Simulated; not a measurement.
# Ag3Tl, r2SCAN: a self-consistent calculation at fixed positions

Program: an electronic-structure code (development build), plane waves with its own PAW datasets. The cell is a known structure type with other elements put in, then strained and with its atoms displaced. It was generated, and needn't be a real material.

## Input

Lengths are in Å, energies in eV and positions fractional. Keys for the starting density, mixing and convergence are left out.

```yaml
crystal:
  lattice:
    - [4.397338, 0.003057, 0.017484]
    - [0.003057, 4.374398, 0.006088]
    - [0.017484, 0.006088, 4.412039]
  atoms:
    - { symbol: Ag, position: [0.008738, 0.476844, 0.495944] }
    - { symbol: Ag, position: [0.507493, 0.003938, 0.516964] }
    - { symbol: Ag, position: [0.497703, 0.498002, 0.991884] }
    - { symbol: Tl, position: [0.006751, 0.99699, 0.008913] }
kpoints:
  mp_grid: { grid: [4, 4, 4], shift: [0.0, 0.5, 0.0] }
magnetization:
  spin_polarized: false
scf:
  occupations: { method: gaussian, width: 0.0385 }
  lower_state_search: "off"
hamiltonian:
  pseudopotentials: { kind: paw }
  xc: r2scan
basis:
  ecutwfc: 500
```

## Result

- Free energy: -34269.8327 eV per cell, -8567.4582 eV per atom (its zero depends on the PAW datasets)
- Energy extrapolated to zero smearing: -34269.8316 eV per cell
- Valence electrons: 70
- k-points at the start of the run: 32
- Spin: not polarised

Electrons near each atom are the smooth valence density's integral over a sphere (radii in Å: Ag 1.40, Tl 1.40). The spheres may overlap, only waves up to 11 Å⁻¹ are summed, and the values aren't ionic charges.

| Atom | Electrons |
|---|---|
| Ag 1 | 17.97 |
| Ag 2 | 17.98 |
| Ag 3 | 17.97 |
| Tl 4 | 11.30 |

Long-wave Fourier components of the smooth valence density, as its integral over the cell times exp(-iG·r), in electrons:

| h k l | d, Å | Re | Im |
|---|---|---|---|
| 0 0 1 | 4.412 | -6.06 | 1.53 |
| 1 0 0 | 4.397 | -6.13 | -0.75 |
| 0 1 0 | 4.374 | -5.95 | -2.65 |
| 1 0 1 | 3.127 | -5.93 | -3.19 |
| 0 1 1 | 3.111 | -5.83 | 2.83 |
| 1 1 0 | 3.103 | -5.69 | -0.06 |
| 1 0 -1 | 3.102 | -5.73 | 2.39 |
| 0 1 -1 | 3.102 | -5.83 | 1.53 |
| 1 -1 0 | 3.099 | -5.52 | 2.46 |
| 1 1 1 | 2.547 | 38.5 | -0.27 |
| 1 -1 1 | 2.540 | 38.3 | -3.41 |
| 1 -1 -1 | 2.532 | 38.2 | -2.10 |
| 1 1 -1 | 2.529 | 38.5 | 1.02 |
| 0 0 2 | 2.206 | 32.8 | -1.07 |

This state isn't known to be the ground state.
